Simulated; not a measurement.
# Nd3Ga, PBE: a self-consistent calculation at fixed positions

Program: an electronic-structure code (development build), plane waves with its own PAW datasets. The cell matches entry 1523112 of the Crystallography Open Database, at 1.029 times its volume per atom.

## Input

Lengths are in Å, energies in eV and positions fractional. Keys for the starting density, mixing and convergence are left out.

```yaml
crystal:
  lattice:
    - [5.48124553, 0.0, 0.0]
    - [0.0, 5.48124553, 0.0]
    - [0.0, 0.0, 5.48124553]
  atoms:
    - { symbol: Nd, position: [0.0, 0.5, 0.5], spin: 3.0 }
    - { symbol: Nd, position: [0.5, 0.0, 0.5], spin: 3.0 }
    - { symbol: Nd, position: [0.5, 0.5, 0.0], spin: 3.0 }
    - { symbol: Ga, position: [0.0, 0.0, 0.0] }
kpoints:
  mp_grid: { grid: [4, 4, 4], shift: [0.5, 0.5, 0.5] }
magnetization:
  spin_polarized: true
scf:
  occupations: { method: fermi_dirac }
hamiltonian:
  pseudopotentials: { kind: paw }
  xc: pbe
basis:
  ecutwfc: 420
```

## Result

- Free energy: -25775.8008 eV per cell, -6443.9502 eV per atom (its zero depends on the PAW datasets)
- Energy extrapolated to zero smearing: -25775.5367 eV per cell
- Valence electrons: 55
- k-points at the start of the run: 32 (the crystal's symmetry wasn't imposed)
- Spin: collinear
- Total spin moment of the cell: about 12.2 μB

Electrons near each atom are the smooth valence density's integral over a sphere (radii in Å: Nd 1.40, Ga 1.40). The spheres may overlap, only waves up to 11 Å⁻¹ are summed, and the values aren't ionic charges. The spin moments are the program's own, from other spheres that don't overlap.

| Atom | Electrons | Spin moment, μB |
|---|---|---|
| Nd 1 | 11.50 | 3.83 |
| Nd 2 | 11.50 | 3.83 |
| Nd 3 | 11.50 | 3.83 |
| Ga 4 | 11.64 | -0.03 |

Long-wave Fourier components of the smooth valence density, as its integral over the cell times exp(-iG·r), in electrons:

| h k l | d, Å | Re | Im |
|---|---|---|---|
| 0 0 1 | 5.481 | 0.77 | 0.00 |
| 0 1 0 | 5.481 | 0.77 | 0.00 |
| 1 0 0 | 5.481 | 0.77 | 0.00 |
| 0 1 1 | 3.876 | 1.82 | 0.00 |
| 0 1 -1 | 3.876 | 1.82 | 0.00 |
| 1 0 1 | 3.876 | 1.82 | 0.00 |
| 1 0 -1 | 3.876 | 1.82 | 0.00 |
| 1 1 0 | 3.876 | 1.82 | 0.00 |
| 1 -1 0 | 3.876 | 1.82 | 0.00 |
| 1 1 1 | 3.165 | 30.3 | 0.00 |
| 1 1 -1 | 3.165 | 30.3 | 0.00 |
| 1 -1 1 | 3.165 | 30.3 | 0.00 |
| 1 -1 -1 | 3.165 | 30.3 | 0.00 |
| 0 0 2 | 2.741 | 26.3 | 0.00 |

This state isn't known to be the ground state. An open f shell has many self-consistent states, and a run often ends in a higher one.
